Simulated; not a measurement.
# Ti4O6, r2SCAN0: a self-consistent calculation at fixed positions

Program: an electronic-structure code (development build), plane waves with its own PAW datasets. The cell is strained, with displaced atoms. It was generated, and needn't be a real material.

## Input

Lengths are in Å, energies in eV and positions fractional. Keys for the starting density, mixing and convergence are left out.

```yaml
crystal:
  lattice:
    - [5.45874027, -0.02747229, -0.02303604]
    - [2.96362007, 4.51822603, 0.01545312]
    - [2.96044726, 1.61435283, 4.27350752]
  atoms:
    - { symbol: Ti, position: [0.10545571, 0.09457877, 0.09658326] }
    - { symbol: Ti, position: [0.39673831, 0.39688299, 0.40330895] }
    - { symbol: Ti, position: [0.90360176, 0.90291746, 0.90295113] }
    - { symbol: Ti, position: [0.60779285, 0.59963489, 0.59427854] }
    - { symbol: O, position: [0.70091585, 0.80760775, 0.24446674] }
    - { symbol: O, position: [0.25925648, 0.69653615, 0.79651164] }
    - { symbol: O, position: [0.8063251, 0.24777623, 0.69164785] }
    - { symbol: O, position: [0.29126963, 0.19605256, 0.75556586] }
    - { symbol: O, position: [0.74810706, 0.29909516, 0.1980553] }
    - { symbol: O, position: [0.20916051, 0.74569984, 0.28948408] }
kpoints:
  mp_grid: { grid: [3, 3, 3], shift: [0, 0, 0] }
magnetization:
  spin_polarized: false
scf:
  occupations: { method: methfessel_paxton, width: 0.0212 }
hamiltonian:
  pseudopotentials: { kind: paw }
  xc: r2scan0
basis:
  ecutwfc: 500
```

## Result

The hybrid ran on the mesh above. Its free energy and density were then corrected to a 4×4×4 mesh, by adding the change that an r2SCAN run showed between the two meshes.

- Free energy: -13408.1649 eV per cell, -1340.8165 eV per atom (its zero depends on the PAW datasets)
- Valence electrons: 84
- k-points at the start of the run: 14
- Spin: not polarised

Electrons near each atom are the smooth valence density's integral over a sphere (radii in Å: Ti 1.40, O 0.95). The spheres may overlap, only waves up to 11 Å⁻¹ are summed, and the values aren't ionic charges.

| Atom | Electrons |
|---|---|
| Ti 1 | 15.62 |
| Ti 2 | 15.39 |
| Ti 3 | 15.48 |
| Ti 4 | 15.40 |
| O 5 | 6.44 |
| O 6 | 6.33 |
| O 7 | 6.45 |
| O 8 | 6.47 |
| O 9 | 6.31 |
| O 10 | 6.50 |

Long-wave Fourier components of the smooth valence density, as its integral over the cell times exp(-iG·r), in electrons:

| h k l | d, Å | Re | Im |
|---|---|---|---|
| 1 1 1 | 4.534 | 1.59 | 0.11 |
| 1 0 0 | 4.302 | 0.15 | -0.41 |
| 0 0 1 | 4.276 | 0.34 | -0.22 |
| 0 1 0 | 4.227 | 0.58 | -0.13 |
| 0 1 1 | 3.761 | 20.9 | 0.51 |
| 1 1 0 | 3.748 | 19.6 | -0.63 |
| 1 0 1 | 3.741 | 19.8 | -0.11 |
| 2 1 1 | 2.725 | -29.6 | 0.30 |
| 1 1 2 | 2.717 | -28.6 | -0.79 |
| 1 2 1 | 2.694 | -28.6 | 0.20 |
| 1 0 -1 | 2.617 | 17.0 | -1.30 |
| 1 -1 0 | 2.592 | 17.2 | 0.28 |
| 0 1 -1 | 2.577 | 17.2 | 0.49 |
| 2 1 2 | 2.330 | 0.57 | 0.43 |

This state isn't known to be the ground state.
